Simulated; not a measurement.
# Fe4Sn2Ti2, PBEsol: a self-consistent calculation at fixed positions

Program: an electronic-structure code (development build), plane waves with its own PAW datasets. The cell is strained, with displaced atoms. It was generated, and needn't be a real material.

## Input

Lengths are in Å, energies in eV and positions fractional. Keys for the starting density, mixing and convergence are left out.

```yaml
crystal:
  lattice:
    - [-3.16491, 6.009023, 2.938891]
    - [3.151469, -0.057576, 3.040601]
    - [3.143329, 3.018439, -0.049436]
  atoms:
    - { symbol: Fe, position: [0.143548, 0.366529, 0.252417] }
    - { symbol: Fe, position: [0.620307, 0.879437, 0.252927] }
    - { symbol: Fe, position: [0.373812, 0.105905, 0.753714] }
    - { symbol: Fe, position: [0.862123, 0.627939, 0.744606] }
    - { symbol: Sn, position: [0.012483, 0.974072, 0.016976] }
    - { symbol: Sn, position: [0.480923, 0.509009, 0.016619] }
    - { symbol: Ti, position: [0.252176, 0.726095, 0.482175] }
    - { symbol: Ti, position: [0.737974, 0.270531, 0.478543] }
kpoints:
  mp_grid: { grid: [3, 5, 5], shift: [0.5, 0.0, 0.0] }
magnetization:
  spin_polarized: false
scf:
  occupations: { method: fermi_dirac }
  lower_state_search: "off"
hamiltonian:
  pseudopotentials: { kind: paw }
  xc: pbesol
basis:
  ecutwfc: 420
```

## Result

- Free energy: -34644.2993 eV per cell, -4330.5374 eV per atom (its zero depends on the PAW datasets)
- Energy extrapolated to zero smearing: -34644.2373 eV per cell
- Valence electrons: 116
- k-points at the start of the run: 38
- Spin: not polarised

Electrons near each atom are the smooth valence density's integral over a sphere (radii in Å: Fe 1.40, Sn 1.40, Ti 1.40). The spheres may overlap, only waves up to 11 Å⁻¹ are summed, and the values aren't ionic charges.

| Atom | Electrons |
|---|---|
| Fe 1 | 15.99 |
| Fe 2 | 15.82 |
| Fe 3 | 15.98 |
| Fe 4 | 15.75 |
| Sn 5 | 12.56 |
| Sn 6 | 12.70 |
| Ti 7 | 11.12 |
| Ti 8 | 11.00 |

Long-wave Fourier components of the smooth valence density, as the integral over the cell of the density times exp(-iG·r), in electrons:

| h k l | d, Å | Re | Im |
|---|---|---|---|
| 1 0 0 | 7.021 | -3.34 | -3.23 |
| 0 1 1 | 3.756 | 0.73 | 2.33 |
| 0 1 0 | 3.711 | -0.55 | 2.68 |
| 1 0 1 | 3.691 | -1.57 | -1.63 |
| 1 -1 0 | 3.592 | 3.28 | -0.99 |
| 0 0 1 | 3.579 | 1.62 | -4.05 |
| 2 0 0 | 3.510 | -2.56 | -0.07 |
| 1 1 1 | 3.500 | 6.09 | -3.19 |
| 1 -1 -1 | 3.151 | -15.6 | 0.88 |
| 1 1 0 | 3.039 | -15.0 | 0.36 |
| 2 0 1 | 3.025 | -15.1 | 1.93 |
| 2 -1 0 | 2.851 | 7.95 | -5.43 |
| 1 0 -1 | 2.848 | 1.95 | -2.62 |
| 2 1 1 | 2.743 | 1.36 | -2.61 |

This state isn't known to be the ground state. Spin polarisation was switched off, and a magnetic state may lie much lower.
